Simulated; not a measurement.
# Ti4Ge2O8, PBE +U: a self-consistent calculation at fixed positions

Program: an electronic-structure code (development build), plane waves with its own PAW datasets. The cell is a known structure type with other elements put in, then strained and with its atoms displaced. It was generated, and needn't be a real material.

## Input

Lengths are in Å, energies in eV and positions fractional. Keys for the starting density, mixing and convergence are left out.

```yaml
crystal:
  lattice:
    - [-0.054824, 4.108972, 4.086275]
    - [4.082085, -0.058208, 4.089659]
    - [4.054621, 4.084892, -0.030744]
  atoms:
    - { symbol: Ti, position: [0.502598, 0.508, 0.495409], spin: 1.0 }
    - { symbol: Ti, position: [0.049463, 0.489893, 0.486931], spin: -1.0 }
    - { symbol: Ti, position: [0.489736, 0.47045, 0.008287], spin: 1.0 }
    - { symbol: Ti, position: [0.487011, 0.019902, 0.513732], spin: -1.0 }
    - { symbol: Ge, position: [0.125093, 0.118182, 0.123414] }
    - { symbol: Ge, position: [0.898042, 0.892186, 0.884235] }
    - { symbol: O, position: [0.232454, 0.248627, 0.230869] }
    - { symbol: O, position: [0.260607, 0.75032, 0.744609] }
    - { symbol: O, position: [0.243458, 0.246609, 0.763464] }
    - { symbol: O, position: [0.723517, 0.210187, 0.786485] }
    - { symbol: O, position: [0.776737, 0.199124, 0.280566] }
    - { symbol: O, position: [0.764545, 0.754236, 0.735739] }
    - { symbol: O, position: [0.214666, 0.78255, 0.275039] }
    - { symbol: O, position: [0.752249, 0.759749, 0.221627] }
kpoints:
  mp_grid: { grid: [4, 4, 4], shift: [0.5, 0.0, 0.0] }
magnetization:
  spin_polarized: true
scf:
  occupations: { method: fermi_dirac }
hamiltonian:
  pseudopotentials: { kind: paw }
  xc: pbe
  hubbard: { projectors: atomic, sites: [{ species: Ti, l: d, u_eff: 4.14 }] }
basis:
  ecutwfc: 420
```

## Result

- Free energy: -23115.8955 eV per cell, -1651.1354 eV per atom (its zero depends on the PAW datasets)
- Energy extrapolated to zero smearing: -23115.8951 eV per cell
- Valence electrons: 124
- k-points at the start of the run: 32
- Spin: collinear
- Total spin moment of the cell: about 0.0 μB

Electrons near each atom are the smooth valence density's integral over a sphere (radii in Å: Ti 1.40, Ge 1.40, O 0.95). The spheres may overlap, only waves up to 11 Å⁻¹ are summed, and the values aren't ionic charges. The spin moments are the program's own, from other spheres that don't overlap.

| Atom | Electrons | Spin moment, μB |
|---|---|---|
| Ti 1 | 11.51 | 1.17 |
| Ti 2 | 11.74 | -1.09 |
| Ti 3 | 11.55 | 1.06 |
| Ti 4 | 11.77 | -1.03 |
| Ge 5 | 16.52 | 0.00 |
| Ge 6 | 15.88 | 0.00 |
| O 7 | 6.02 | 0.01 |
| O 8 | 5.92 | -0.01 |
| O 9 | 5.97 | 0.01 |
| O 10 | 6.03 | -0.01 |
| O 11 | 5.95 | -0.02 |
| O 12 | 5.76 | 0.01 |
| O 13 | 6.01 | -0.02 |
| O 14 | 5.94 | 0.02 |

Long-wave Fourier components of the smooth valence density, as its integral over the cell times exp(-iG·r), in electrons:

| h k l | d, Å | Re | Im |
|---|---|---|---|
| 0 1 0 | 4.778 | 3.23 | -3.33 |
| 1 0 0 | 4.773 | 0.08 | -5.37 |
| 0 0 1 | 4.736 | -1.51 | -1.12 |
| 1 1 1 | 4.689 | 1.74 | 0.77 |
| 1 0 1 | 4.125 | 2.20 | -0.75 |
| 1 1 0 | 4.103 | 2.70 | 6.66 |
| 0 1 1 | 4.095 | 2.31 | -1.57 |
| 1 -1 0 | 2.936 | 20.3 | 1.19 |
| 0 1 -1 | 2.921 | 19.0 | -2.52 |
| 1 0 -1 | 2.908 | 18.6 | 5.13 |
| 2 1 1 | 2.897 | -18.5 | -4.41 |
| 1 2 1 | 2.889 | -18.2 | -1.56 |
| 1 1 2 | 2.878 | -18.0 | 11.0 |
| 1 -1 1 | 2.503 | 26.7 | -4.09 |

This state isn't known to be the ground state.
